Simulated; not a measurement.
# K2O5MnH, a composed functional: a self-consistent calculation at fixed positions

Program: an electronic-structure code (development build), plane waves with its own PAW datasets. The cell is a crystal's, with a point defect. It was generated, and needn't be a real material.

## Input

Lengths are in Å, energies in eV and positions fractional. Keys for the starting density, mixing and convergence are left out.

```yaml
crystal:
  lattice:
    - [0.042118, 4.015409, 4.055522]
    - [4.074556, 0.015932, 4.081708]
    - [4.067583, 4.034622, 0.022905]
  atoms:
    - { symbol: K, position: [0.231955, 0.235166, 0.286273] }
    - { symbol: K, position: [0.737522, 0.741948, 0.77159] }
    - { symbol: O, position: [0.775999, 0.230062, 0.270028] }
    - { symbol: O, position: [0.253911, 0.721879, 0.252333] }
    - { symbol: O, position: [0.280868, 0.749258, 0.717822] }
    - { symbol: O, position: [0.744952, 0.249435, 0.756421] }
    - { symbol: O, position: [0.262798, 0.239869, 0.760023] }
    - { symbol: Mn, position: [0.997499, 0.946623, 0.029605] }
    - { symbol: H, position: [0.496352, 0.476762, 0.490863] }
kpoints:
  mp_grid: { grid: [4, 4, 4], shift: [0.5, 0.5, 0.0] }
magnetization:
  spin_polarized: false
scf:
  occupations: { method: fermi_dirac }
  lower_state_search: "off"
hamiltonian:
  pseudopotentials: { kind: paw }
  xc: { exchange: { slater: 0.19, rpw86: 0.81 }, correlation: lda }
basis:
  ecutwfc: 420
```

## Result

- Free energy: -9938.4914 eV per cell, -1104.2768 eV per atom (its zero depends on the PAW datasets)
- Energy extrapolated to zero smearing: -9938.3175 eV per cell
- Valence electrons: 64
- k-points at the start of the run: 32
- Spin: not polarised

Electrons near each atom are the smooth valence density's integral over a sphere (radii in Å: K 1.40, O 0.95, Mn 1.40, H 0.66). The spheres may overlap, only waves up to 11 Å⁻¹ are summed, and the values aren't ionic charges.

| Atom | Electrons |
|---|---|
| K 1 | 7.89 |
| K 2 | 7.88 |
| O 3 | 5.37 |
| O 4 | 5.42 |
| O 5 | 5.37 |
| O 6 | 5.35 |
| O 7 | 5.32 |
| Mn 8 | 14.31 |
| H 9 | 0.32 |

Long-wave Fourier components of the smooth valence density, as its integral over the cell times exp(-iG·r), in electrons:

| h k l | d, Å | Re | Im |
|---|---|---|---|
| 1 1 1 | 4.697 | 11.1 | -3.45 |
| 0 1 0 | 4.673 | 11.4 | -1.52 |
| 0 0 1 | 4.662 | 9.60 | 3.18 |
| 1 0 0 | 4.633 | 11.0 | -5.21 |
| 1 1 0 | 4.057 | 14.6 | 1.91 |
| 0 1 1 | 4.050 | 4.67 | 2.84 |
| 1 0 1 | 4.017 | 4.38 | -2.77 |
| 1 2 1 | 2.884 | 14.4 | 6.98 |
| 1 1 2 | 2.864 | 7.17 | -2.61 |
| 0 1 -1 | 2.856 | 14.0 | 6.04 |
| 2 1 1 | 2.853 | 15.3 | 0.56 |
| 1 0 -1 | 2.849 | 15.4 | 6.69 |
| 1 -1 0 | 2.840 | 6.85 | -0.76 |
| 1 2 2 | 2.454 | 10.4 | -0.87 |

This state isn't known to be the ground state.
